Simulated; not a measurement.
# Bi2SrAl2, PBE: a self-consistent calculation at fixed positions

Program: an electronic-structure code (development build), plane waves with its own PAW datasets. The cell is a known structure type with other elements put in, at an estimated volume. It was generated, and needn't be a real material.

## Input

Lengths are in Å, energies in eV and positions fractional. Keys for the starting density, mixing and convergence are left out.

```yaml
crystal:
  lattice:
    - [0.0, 4.522379, 0.0]
    - [4.522379, 0.0, 0.0]
    - [2.261189, 2.261189, -5.673253]
  atoms:
    - { symbol: Bi, position: [0.378, 0.378, 0.244] }
    - { symbol: Bi, position: [0.622, 0.622, 0.756] }
    - { symbol: Sr, position: [0.0, 0.0, 0.0] }
    - { symbol: Al, position: [0.75, 0.25, 0.5] }
    - { symbol: Al, position: [0.25, 0.75, 0.5] }
kpoints:
  mp_grid: { grid: [4, 4, 3], shift: [0.0, 0.0, 0.5] }
magnetization:
  spin_polarized: false
scf:
  occupations: { method: fermi_dirac }
  lower_state_search: "off"
hamiltonian:
  pseudopotentials: { kind: paw }
  xc: pbe
basis:
  ecutwfc: 420
```

## Result

- Free energy: -29410.5404 eV per cell, -5882.1081 eV per atom (its zero depends on the PAW datasets)
- Energy extrapolated to zero smearing: -29410.4980 eV per cell
- Valence electrons: 46
- k-points at the start of the run: 17
- Spin: not polarised

Electrons near each atom are the smooth valence density's integral over a sphere (radii in Å: Bi 1.40, Sr 1.40, Al 1.40). The spheres may overlap, only waves up to 11 Å⁻¹ are summed, and the values aren't ionic charges.

| Atom | Electrons |
|---|---|
| Bi 1 | 13.21 |
| Bi 2 | 13.21 |
| Sr 3 | 8.09 |
| Al 4 | 2.23 |
| Al 5 | 2.23 |

Long-wave Fourier components of the smooth valence density, as its integral over the cell times exp(-iG·r), in electrons:

| h k l | d, Å | Re | Im |
|---|---|---|---|
| 0 0 1 | 5.673 | 4.71 | 0.00 |
| 0 1 0 | 4.201 | -8.81 | 0.00 |
| 0 1 1 | 4.201 | -8.80 | 0.00 |
| 1 0 0 | 4.201 | -8.81 | 0.00 |
| 1 0 1 | 4.201 | -8.80 | 0.00 |
| 1 1 1 | 3.198 | 20.5 | 0.00 |
| 1 -1 0 | 3.198 | 20.5 | 0.00 |
| 0 1 2 | 2.901 | 14.5 | 0.00 |
| 0 1 -1 | 2.901 | 14.5 | 0.00 |
| 1 0 2 | 2.901 | 14.5 | 0.00 |
| 1 0 -1 | 2.901 | 14.5 | 0.00 |
| 0 0 2 | 2.837 | -9.91 | 0.00 |
| 1 1 0 | 2.786 | 5.37 | 0.00 |
| 1 1 2 | 2.786 | 5.39 | 0.00 |

This state isn't known to be the ground state.
